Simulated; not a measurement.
# Ga2H2Ge2Ca2OsF6K, PBE: a self-consistent calculation at fixed positions

Program: an electronic-structure code (development build), plane waves with its own PAW datasets. The cell is a stack of two films. It was generated, and needn't be a real material.

## Input

Lengths are in Å, energies in eV and positions fractional. Keys for the starting density, mixing and convergence are left out.

```yaml
crystal:
  lattice:
    - [4.782942, 0.032967, 0.026747]
    - [-0.274098, 4.538935, 0.028278]
    - [0.068546, 0.082641, 12.350024]
  atoms:
    - { symbol: Ga, position: [0.650988, 0.516502, 0.192979] }
    - { symbol: Ga, position: [0.654342, 0.963119, 0.475266] }
    - { symbol: H, position: [0.026934, 0.426874, 0.197864] }
    - { symbol: H, position: [0.012783, 0.988501, 0.465689] }
    - { symbol: Ge, position: [0.554057, 0.914976, 0.14079] }
    - { symbol: Ge, position: [0.497299, 0.42635, 0.39369] }
    - { symbol: Ca, position: [0.108219, 0.439129, 0.040377] }
    - { symbol: Ca, position: [0.115311, 5.2e-05, 0.283394] }
    - { symbol: Os, position: [0.009166, 0.849045, 0.802494] }
    - { symbol: F, position: [0.164022, 0.580935, 0.728899] }
    - { symbol: F, position: [0.82072, 0.951553, 0.714512] }
    - { symbol: F, position: [0.696467, 0.543264, 0.84969] }
    - { symbol: F, position: [0.865185, 0.121511, 0.915514] }
    - { symbol: F, position: [0.245201, 0.734589, 0.952064] }
    - { symbol: F, position: [0.366459, 0.039088, 0.761327] }
    - { symbol: K, position: [0.665529, 0.398222, 0.59227] }
kpoints:
  mp_grid: { grid: [4, 4, 2], shift: [0.0, 0.0, 0.5] }
magnetization:
  spin_polarized: false
scf:
  occupations: { method: fermi_dirac }
  lower_state_search: "off"
hamiltonian:
  pseudopotentials: { kind: paw }
  xc: pbe
basis:
  ecutwfc: 420
```

## Result

- Free energy: -37585.0740 eV per cell, -2349.0671 eV per atom (its zero depends on the PAW datasets)
- Energy extrapolated to zero smearing: -37584.9022 eV per cell
- Valence electrons: 143
- k-points at the start of the run: 16
- Spin: not polarised

Electrons near each atom are the smooth valence density's integral over a sphere (radii in Å: Ga 1.40, H 0.66, Ge 1.40, Ca 1.40, Os 1.40, F 0.96, K 1.40). The spheres may overlap, only waves up to 11 Å⁻¹ are summed, and the values aren't ionic charges.

| Atom | Electrons |
|---|---|
| Ga 1 | 12.51 |
| Ga 2 | 12.15 |
| H 3 | 0.68 |
| H 4 | 0.65 |
| Ge 5 | 13.23 |
| Ge 6 | 12.96 |
| Ca 7 | 9.05 |
| Ca 8 | 8.49 |
| Os 9 | 17.20 |
| F 10 | 6.87 |
| F 11 | 7.25 |
| F 12 | 6.66 |
| F 13 | 6.71 |
| F 14 | 6.79 |
| F 15 | 6.72 |
| K 16 | 8.05 |

Long-wave Fourier components of the smooth valence density, as its integral over the cell times exp(-iG·r), in electrons:

| h k l | d, Å | Re | Im |
|---|---|---|---|
| 0 0 1 | 12.349 | 8.97 | 5.17 |
| 0 0 2 | 6.174 | -17.4 | 8.81 |
| 1 0 0 | 4.776 | -9.73 | 16.8 |
| 0 1 0 | 4.540 | 5.96 | 14.0 |
| 1 0 1 | 4.472 | 20.8 | 15.3 |
| 1 0 -1 | 4.437 | 14.5 | -36.6 |
| 0 1 1 | 4.280 | -11.8 | 20.9 |
| 0 1 -1 | 4.243 | 6.84 | 2.11 |
| 0 0 3 | 4.116 | -22.1 | -18.1 |
| 1 0 2 | 3.800 | -2.66 | 13.6 |
| 1 0 -2 | 3.756 | -16.5 | -5.40 |
| 0 1 2 | 3.681 | -5.55 | -7.98 |
| 0 1 -2 | 3.635 | -6.89 | -14.3 |
| 1 -1 0 | 3.382 | 5.50 | -3.60 |

This state isn't known to be the ground state.
